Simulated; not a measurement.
# Hg6Si2, r2SCANh: a self-consistent calculation at fixed positions

Program: an electronic-structure code (development build), plane waves with its own PAW datasets. The cell is a known structure type with other elements put in, at an estimated volume. It was generated, and needn't be a real material.

## Input

Lengths are in Å, energies in eV and positions fractional. Keys for the starting density, mixing and convergence are left out.

```yaml
crystal:
  lattice:
    - [3.141886, 5.418376, 0.0]
    - [3.141886, -5.418376, 0.0]
    - [2.25525, 0.0, -6.744934]
  atoms:
    - { symbol: Hg, position: [0.7416, 0.7416, 0.7428] }
    - { symbol: Hg, position: [0.2584, 0.2584, 0.2572] }
    - { symbol: Hg, position: [0.42083, 0.10837, 0.7701] }
    - { symbol: Hg, position: [0.89163, 0.57917, 0.2299] }
    - { symbol: Hg, position: [0.57917, 0.89163, 0.2299] }
    - { symbol: Hg, position: [0.10837, 0.42083, 0.7701] }
    - { symbol: Si, position: [0.4523, 0.4523, 0.6622] }
    - { symbol: Si, position: [0.5477, 0.5477, 0.3378] }
kpoints:
  mp_grid: { grid: [2, 2, 2], shift: [0, 0, 0] }
magnetization:
  spin_polarized: false
scf:
  occupations: { method: fermi_dirac }
hamiltonian:
  pseudopotentials: { kind: paw }
  xc: r2scanh
basis:
  ecutwfc: 500
```

## Result

The hybrid ran on the mesh above. Its free energy and density were then corrected to a 4×4×3 mesh, by adding the change that an r2SCAN run showed between the two meshes.

- Free energy: -84226.6592 eV per cell, -10528.3324 eV per atom (its zero depends on the PAW datasets)
- Valence electrons: 128
- k-points at the start of the run: 6
- Spin: not polarised

Electrons near each atom are the smooth valence density's integral over a sphere (radii in Å: Hg 1.40, Si 1.40). The spheres may overlap, only waves up to 11 Å⁻¹ are summed, and the values aren't ionic charges.

| Atom | Electrons |
|---|---|
| Hg 1 | 18.77 |
| Hg 2 | 18.77 |
| Hg 3 | 18.77 |
| Hg 4 | 18.77 |
| Hg 5 | 18.77 |
| Hg 6 | 18.77 |
| Si 7 | 5.43 |
| Si 8 | 5.43 |

Long-wave Fourier components of the smooth valence density, as its integral over the cell times exp(-iG·r), in electrons:

| h k l | d, Å | Re | Im |
|---|---|---|---|
| 0 0 1 | 6.745 | 4.17 | 0.00 |
| 1 -1 0 | 5.418 | 13.4 | 0.00 |
| 0 1 0 | 5.222 | -10.2 | 0.00 |
| 1 0 0 | 5.222 | -10.2 | 0.00 |
| 0 1 1 | 4.829 | 6.71 | 0.00 |
| 1 0 1 | 4.829 | 6.71 | 0.00 |
| 1 -1 -1 | 4.224 | -6.67 | 0.00 |
| 1 -1 1 | 4.224 | -6.67 | 0.00 |
| 1 0 -1 | 3.665 | -2.35 | 0.00 |
| 0 1 -1 | 3.665 | -2.35 | 0.00 |
| 0 0 2 | 3.373 | -81.4 | 0.00 |
| 0 1 2 | 3.278 | 14.4 | 0.00 |
| 1 0 2 | 3.278 | 14.4 | 0.00 |
| 1 1 1 | 3.115 | -14.0 | 0.00 |

This state isn't known to be the ground state.
